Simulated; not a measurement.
# Ba4Bi4Zn2, PBE: a self-consistent calculation at fixed positions

Program: an electronic-structure code (development build), plane waves with its own PAW datasets. The cell is strained, with displaced atoms. It was generated, and needn't be a real material.

## Input

Lengths are in Å, energies in eV and positions fractional. Keys for the starting density, mixing and convergence are left out.

```yaml
crystal:
  lattice:
    - [0.026, 0.043198, 7.221142]
    - [7.351104, -3.749331, 3.61466]
    - [7.325321, 3.749758, -3.56212]
  atoms:
    - { symbol: Ba, position: [0.334939, 6.6e-05, 0.665943] }
    - { symbol: Ba, position: [0.67181, 0.926975, 0.371327] }
    - { symbol: Ba, position: [0.226674, 0.702918, 0.074141] }
    - { symbol: Ba, position: [0.810363, 0.34489, 0.966908] }
    - { symbol: Bi, position: [0.252215, 0.844948, 0.409987] }
    - { symbol: Bi, position: [0.706116, 0.216657, 0.591758] }
    - { symbol: Bi, position: [0.222911, 0.380989, 0.833115] }
    - { symbol: Bi, position: [0.787121, 0.591592, 0.17735] }
    - { symbol: Zn, position: [0.245287, 0.511652, 0.498662] }
    - { symbol: Zn, position: [0.742295, 0.480255, 0.463471] }
kpoints:
  mp_grid: { grid: [4, 3, 3], shift: [0.5, 0.5, 0.0] }
magnetization:
  spin_polarized: false
scf:
  occupations: { method: cold, width: 0.0479 }
  lower_state_search: "off"
hamiltonian:
  pseudopotentials: { kind: paw }
  xc: pbe
basis:
  ecutwfc: 420
```

## Result

- Free energy: -80028.1311 eV per cell, -8002.8131 eV per atom (its zero depends on the PAW datasets)
- Energy extrapolated to zero smearing: -80028.1311 eV per cell
- Valence electrons: 124
- k-points at the start of the run: 18
- Spin: not polarised

Electrons near each atom are the smooth valence density's integral over a sphere (radii in Å: Ba 1.40, Bi 1.40, Zn 1.40). The spheres may overlap, only waves up to 11 Å⁻¹ are summed, and the values aren't ionic charges.

| Atom | Electrons |
|---|---|
| Ba 1 | 7.38 |
| Ba 2 | 7.33 |
| Ba 3 | 7.36 |
| Ba 4 | 7.34 |
| Bi 5 | 13.00 |
| Bi 6 | 13.01 |
| Bi 7 | 12.86 |
| Bi 8 | 13.01 |
| Zn 9 | 11.05 |
| Zn 10 | 11.32 |

Long-wave Fourier components of the smooth valence density, as its integral over the cell times exp(-iG·r), in electrons:

| h k l | d, Å | Re | Im |
|---|---|---|---|
| 0 1 1 | 7.338 | 22.5 | 2.15 |
| 0 1 0 | 6.708 | -24.4 | 0.06 |
| 0 0 1 | 6.708 | -26.2 | -3.69 |
| 1 1 0 | 6.497 | 5.89 | -7.47 |
| 1 0 -1 | 6.461 | -2.89 | 1.99 |
| 1 0 0 | 5.247 | -1.93 | -0.91 |
| 1 1 -1 | 5.185 | -0.99 | -0.54 |
| 1 1 1 | 4.279 | -25.3 | -2.77 |
| 1 -1 -1 | 4.258 | 27.2 | 3.59 |
| 1 2 0 | 4.245 | 16.8 | -1.61 |
| 1 0 -2 | 4.224 | -17.0 | -0.89 |
| 0 2 1 | 4.104 | -24.5 | -9.99 |
| 0 1 2 | 4.104 | -14.4 | -2.42 |
| 1 2 1 | 4.064 | 11.8 | 11.5 |

This state isn't known to be the ground state.
